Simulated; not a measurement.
# Br2Rb2F8, a composed functional: a self-consistent calculation at fixed positions

Program: an electronic-structure code (development build), plane waves with its own PAW datasets. The cell is strained, with displaced atoms. It was generated, and needn't be a real material.

## Input

Lengths are in Å, energies in eV and positions fractional. Keys for the starting density, mixing and convergence are left out.

```yaml
crystal:
  lattice:
    - [-0.069332, 6.288671, -0.050684]
    - [6.354292, -0.069332, 0.156058]
    - [3.000448, 3.155799, -5.784198]
  atoms:
    - { symbol: Br, position: [0.493725, 0.994277, 0.997827] }
    - { symbol: Br, position: [0.995258, 0.500057, 0.999997] }
    - { symbol: Rb, position: [0.248541, 0.246896, 0.50102] }
    - { symbol: Rb, position: [0.748978, 0.74952, 0.50349] }
    - { symbol: F, position: [0.764813, 0.269222, 0.764883] }
    - { symbol: F, position: [0.269941, 0.47212, 0.760168] }
    - { symbol: F, position: [0.473132, 0.965754, 0.762716] }
    - { symbol: F, position: [0.967855, 0.766446, 0.757968] }
    - { symbol: F, position: [0.737556, 0.533108, 0.226667] }
    - { symbol: F, position: [0.232529, 0.740491, 0.230834] }
    - { symbol: F, position: [0.034162, 0.237531, 0.230899] }
    - { symbol: F, position: [0.530563, 0.037673, 0.229969] }
kpoints:
  mp_grid: { grid: [4, 3, 3], shift: [0.5, 0.5, 0.5] }
magnetization:
  spin_polarized: false
scf:
  occupations: { method: fermi_dirac, width: 0.0848 }
  lower_state_search: "off"
hamiltonian:
  pseudopotentials: { kind: paw }
  xc: { exchange: r2scan, correlation: pbe }
basis:
  ecutwfc: 500
```

## Result

- Free energy: -18615.1520 eV per cell, -1551.2627 eV per atom (its zero depends on the PAW datasets)
- Energy extrapolated to zero smearing: -18615.1520 eV per cell
- Valence electrons: 88
- k-points at the start of the run: 18
- Spin: not polarised

Electrons near each atom are the smooth valence density's integral over a sphere (radii in Å: Br 1.40, Rb 1.40, F 0.96). The spheres may overlap, only waves up to 11 Å⁻¹ are summed, and the values aren't ionic charges.

| Atom | Electrons |
|---|---|
| Br 1 | 6.70 |
| Br 2 | 6.56 |
| Rb 3 | 7.48 |
| Rb 4 | 7.48 |
| F 5 | 6.70 |
| F 6 | 6.72 |
| F 7 | 6.75 |
| F 8 | 6.69 |
| F 9 | 6.75 |
| F 10 | 6.73 |
| F 11 | 6.69 |
| F 12 | 6.72 |

Long-wave Fourier components of the smooth valence density, as its integral over the cell times exp(-iG·r), in electrons:

| h k l | d, Å | Re | Im |
|---|---|---|---|
| 0 0 1 | 5.831 | 1.64 | 0.48 |
| 0 1 0 | 5.693 | 0.04 | 0.23 |
| 1 0 1 | 5.569 | -0.75 | -0.16 |
| 1 0 0 | 5.499 | -0.03 | 0.07 |
| 0 1 1 | 5.465 | -0.76 | -0.36 |
| 1 -1 0 | 4.515 | -14.3 | -0.64 |
| 1 1 1 | 4.420 | -14.1 | -0.60 |
| 1 -1 1 | 3.651 | -19.7 | 0.01 |
| 1 1 0 | 3.562 | -18.5 | -0.43 |
| 1 -1 -1 | 3.494 | -17.6 | -0.43 |
| 1 1 2 | 3.484 | -17.7 | -0.24 |
| 0 1 -1 | 3.389 | 0.37 | 0.15 |
| 1 0 2 | 3.329 | 0.10 | -0.37 |
| 1 0 -1 | 3.284 | 0.23 | 0.65 |

This state isn't known to be the ground state.
